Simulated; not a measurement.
# I2La2, a composed functional: a self-consistent calculation at fixed positions

Program: an electronic-structure code (development build), plane waves with its own PAW datasets. The cell matches entry 4343902 of the Crystallography Open Database, at 0.996 times its volume per atom.

## Input

Lengths are in Å, energies in eV and positions fractional. Keys for the starting density, mixing and convergence are left out.

```yaml
crystal:
  lattice:
    - [3.923955, 0.0, 0.0]
    - [-1.961978, 3.398248, 0.0]
    - [0.0, 0.0, 9.699036]
  atoms:
    - { symbol: I, position: [0.3333, 0.6667, 0.25] }
    - { symbol: I, position: [0.6666, 0.3333, 0.75] }
    - { symbol: La, position: [0.0, 0.0, 0.0] }
    - { symbol: La, position: [0.0, 0.0, 0.5] }
kpoints:
  mp_grid: { grid: [5, 5, 2], shift: [0.0, 0.0, 0.5] }
magnetization:
  spin_polarized: false
scf:
  occupations: { method: fermi_dirac }
  lower_state_search: "off"
hamiltonian:
  pseudopotentials: { kind: paw }
  xc: { exchange: rpbe, correlation: lda }
basis:
  ecutwfc: 420
```

## Result

- Free energy: -27818.1341 eV per cell, -6954.5335 eV per atom (its zero depends on the PAW datasets)
- Energy extrapolated to zero smearing: -27818.0715 eV per cell
- Valence electrons: 56
- k-points at the start of the run: 9
- Spin: not polarised

Electrons near each atom are the smooth valence density's integral over a sphere (radii in Å: I 1.40, La 1.40). The spheres may overlap, only waves up to 11 Å⁻¹ are summed, and the values aren't ionic charges.

| Atom | Electrons |
|---|---|
| I 1 | 15.26 |
| I 2 | 15.26 |
| La 3 | 8.31 |
| La 4 | 8.31 |

Long-wave Fourier components of the smooth valence density, as its integral over the cell times exp(-iG·r), in electrons:

| h k l | d, Å | Re | Im |
|---|---|---|---|
| 0 0 2 | 4.849 | -12.8 | 0.00 |
| 0 1 0 | 3.398 | -1.59 | 0.00 |
| 1 0 0 | 3.398 | -1.59 | 0.00 |
| 1 -1 0 | 3.398 | -1.59 | 0.00 |
| 0 1 1 | 3.207 | 18.6 | 0.00 |
| 0 1 -1 | 3.207 | -18.6 | 0.00 |
| 1 0 1 | 3.207 | -18.5 | -0.01 |
| 1 0 -1 | 3.207 | 18.5 | 0.01 |
| 1 -1 1 | 3.207 | 18.5 | 0.01 |
| 1 -1 -1 | 3.207 | -18.5 | -0.01 |
| 0 1 2 | 2.783 | 16.4 | 0.00 |
| 0 1 -2 | 2.783 | 16.4 | 0.00 |
| 1 0 2 | 2.783 | 16.4 | 0.00 |
| 1 0 -2 | 2.783 | 16.4 | 0.00 |

This state isn't known to be the ground state.
